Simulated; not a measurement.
# Nb5Mn6Si6, a composed functional: a self-consistent calculation at fixed positions

Program: an electronic-structure code (development build), plane waves with its own PAW datasets. The cell is a crystal's, with a point defect. It was generated, and needn't be a real material.

## Input

Lengths are in Å, energies in eV and positions fractional. Keys for the starting density, mixing and convergence are left out.

```yaml
crystal:
  lattice:
    - [6.282737, 0.08154, 0.059723]
    - [-3.070753, 5.451164, -0.131435]
    - [0.066146, -0.1299, 7.28117]
  atoms:
    - { symbol: Nb, position: [0.579393, 0.002715, 0.273859], spin: 1.0 }
    - { symbol: Nb, position: [0.586291, 0.012586, 0.738115], spin: 1.0 }
    - { symbol: Nb, position: [0.378847, 0.394005, 0.252348], spin: 1.0 }
    - { symbol: Nb, position: [0.404651, 0.428389, 0.736467], spin: 1.0 }
    - { symbol: Nb, position: [0.947591, 0.587603, 0.769368], spin: 1.0 }
    - { symbol: Mn, position: [0.274785, 0.032087, 0.994189], spin: 4.5 }
    - { symbol: Mn, position: [0.249822, 0.982066, 0.500819], spin: 4.5 }
    - { symbol: Mn, position: [0.767034, 0.789598, 0.015983], spin: 4.5 }
    - { symbol: Mn, position: [0.778318, 0.763875, 0.46724], spin: 4.5 }
    - { symbol: Mn, position: [0.989943, 0.238973, 0.978512], spin: 4.5 }
    - { symbol: Mn, position: [0.998134, 0.286703, 0.490538], spin: 4.5 }
    - { symbol: Si, position: [0.349777, 0.6392, 0.010554] }
    - { symbol: Si, position: [0.346387, 0.663159, 0.508518] }
    - { symbol: Si, position: [0.676279, 0.339661, 0.015802] }
    - { symbol: Si, position: [0.65312, 0.342237, 0.481657] }
    - { symbol: Si, position: [0.031828, 0.990383, 0.256723] }
    - { symbol: Si, position: [0.949798, 0.946177, 0.762266] }
kpoints:
  mp_grid: { grid: [3, 4, 3], shift: [0.0, 0.5, 0.5] }
magnetization:
  spin_polarized: true
scf:
  occupations: { method: fermi_dirac }
hamiltonian:
  pseudopotentials: { kind: paw }
  xc: { exchange: { rpbe: 0.57, pbe: 0.43 }, correlation: lyp }
basis:
  ecutwfc: 420
```

## Result

- Free energy: -50013.7649 eV per cell, -2941.9862 eV per atom (its zero depends on the PAW datasets)
- Energy extrapolated to zero smearing: -50013.5389 eV per cell
- Valence electrons: 179
- k-points at the start of the run: 18
- Spin: collinear
- Total spin moment of the cell: about 2.8 μB

Electrons near each atom are the smooth valence density's integral over a sphere (radii in Å: Nb 1.40, Mn 1.40, Si 1.40). The spheres may overlap, only waves up to 11 Å⁻¹ are summed, and the values aren't ionic charges. The spin moments are the program's own, from other spheres that don't overlap.

| Atom | Electrons | Spin moment, μB |
|---|---|---|
| Nb 1 | 11.50 | 0.04 |
| Nb 2 | 11.46 | 0.03 |
| Nb 3 | 11.66 | -0.09 |
| Nb 4 | 11.49 | -0.03 |
| Nb 5 | 11.61 | -0.07 |
| Mn 6 | 14.85 | -2.00 |
| Mn 7 | 14.97 | -1.58 |
| Mn 8 | 15.13 | 0.87 |
| Mn 9 | 14.97 | 1.43 |
| Mn 10 | 14.90 | 1.85 |
| Mn 11 | 14.72 | 2.31 |
| Si 12 | 3.84 | -0.01 |
| Si 13 | 4.11 | -0.01 |
| Si 14 | 3.87 | -0.01 |
| Si 15 | 4.06 | -0.01 |
| Si 16 | 4.15 | -0.01 |
| Si 17 | 4.37 | -0.02 |

Long-wave Fourier components of the smooth valence density, as the integral over the cell of the density times exp(-iG·r), in electrons:

| h k l | d, Å | Re | Im |
|---|---|---|---|
| 0 0 1 | 7.277 | -2.09 | 8.05 |
| 1 0 0 | 5.514 | 3.08 | 2.14 |
| 0 1 0 | 5.488 | 22.0 | -6.83 |
| 1 -1 0 | 5.390 | 19.0 | 3.84 |
| 0 1 -1 | 4.461 | 5.41 | 5.22 |
| 1 -1 1 | 4.405 | 10.9 | -8.07 |
| 1 0 -1 | 4.398 | 2.43 | -7.18 |
| 1 0 1 | 4.392 | -0.11 | 9.78 |
| 0 1 1 | 4.306 | 0.89 | -11.7 |
| 1 -1 -1 | 4.261 | 0.20 | 10.8 |
| 0 0 2 | 3.638 | 31.0 | 9.70 |
| 1 1 0 | 3.198 | -31.2 | -12.1 |
| 2 -1 0 | 3.140 | -19.4 | 14.8 |
| 1 -2 0 | 3.126 | -33.3 | -28.1 |

This state isn't known to be the ground state.
